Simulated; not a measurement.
# Mg2S2, PBE: a self-consistent calculation at fixed positions

Program: an electronic-structure code (development build), plane waves with its own PAW datasets. The cell is strained, with displaced atoms. It was generated, and needn't be a real material.

## Input

Lengths are in Å, energies in eV and positions fractional. Keys for the starting density, mixing and convergence are left out.

```yaml
crystal:
  lattice:
    - [-2.677231, 0.021693, 2.586514]
    - [2.632992, 0.047356, 2.542275]
    - [0.025663, 4.974931, 0.069049]
  atoms:
    - { symbol: Mg, position: [0.006703, 0.01678, 0.999034] }
    - { symbol: Mg, position: [0.524019, 0.542429, 0.529322] }
    - { symbol: S, position: [0.984754, 0.971524, 0.470818] }
    - { symbol: S, position: [0.46877, 0.512001, 0.020399] }
kpoints:
  mp_grid: { grid: [5, 5, 4], shift: [0.5, 0.5, 0.5] }
magnetization:
  spin_polarized: false
scf:
  occupations: { method: fermi_dirac, width: 0.029 }
  lower_state_search: "off"
hamiltonian:
  pseudopotentials: { kind: paw }
  xc: pbe
basis:
  ecutwfc: 420
```

## Result

- Free energy: -5656.9853 eV per cell, -1414.2463 eV per atom (its zero depends on the PAW datasets)
- Energy extrapolated to zero smearing: -5656.9853 eV per cell
- Valence electrons: 32
- k-points at the start of the run: 50
- Spin: not polarised

Electrons near each atom are the smooth valence density's integral over a sphere (radii in Å: Mg 1.40, S 1.32). The spheres may overlap, only waves up to 11 Å⁻¹ are summed, and the values aren't ionic charges.

| Atom | Electrons |
|---|---|
| Mg 1 | 9.12 |
| Mg 2 | 9.15 |
| S 3 | 5.54 |
| S 4 | 5.52 |

Long-wave Fourier components of the smooth valence density, as its integral over the cell times exp(-iG·r), in electrons:

| h k l | d, Å | Re | Im |
|---|---|---|---|
| 0 0 1 | 4.973 | 0.18 | 0.17 |
| 1 0 0 | 3.720 | 0.14 | 0.48 |
| 0 1 0 | 3.657 | 0.18 | 2.16 |
| 1 0 1 | 2.997 | 8.41 | -3.61 |
| 0 1 1 | 2.984 | 8.20 | -4.27 |
| 1 0 -1 | 2.961 | 8.87 | -0.75 |
| 0 1 -1 | 2.909 | 8.76 | -1.50 |
| 1 -1 0 | 2.655 | 17.5 | 1.59 |
| 1 1 0 | 2.563 | 16.3 | -2.89 |
| 0 0 2 | 2.487 | 15.9 | -2.06 |
| 1 -1 -1 | 2.352 | 0.20 | -0.51 |
| 1 -1 1 | 2.332 | -0.02 | 0.91 |
| 1 1 1 | 2.304 | 1.20 | 2.00 |
| 1 1 -1 | 2.253 | 0.07 | 0.70 |

This state isn't known to be the ground state.
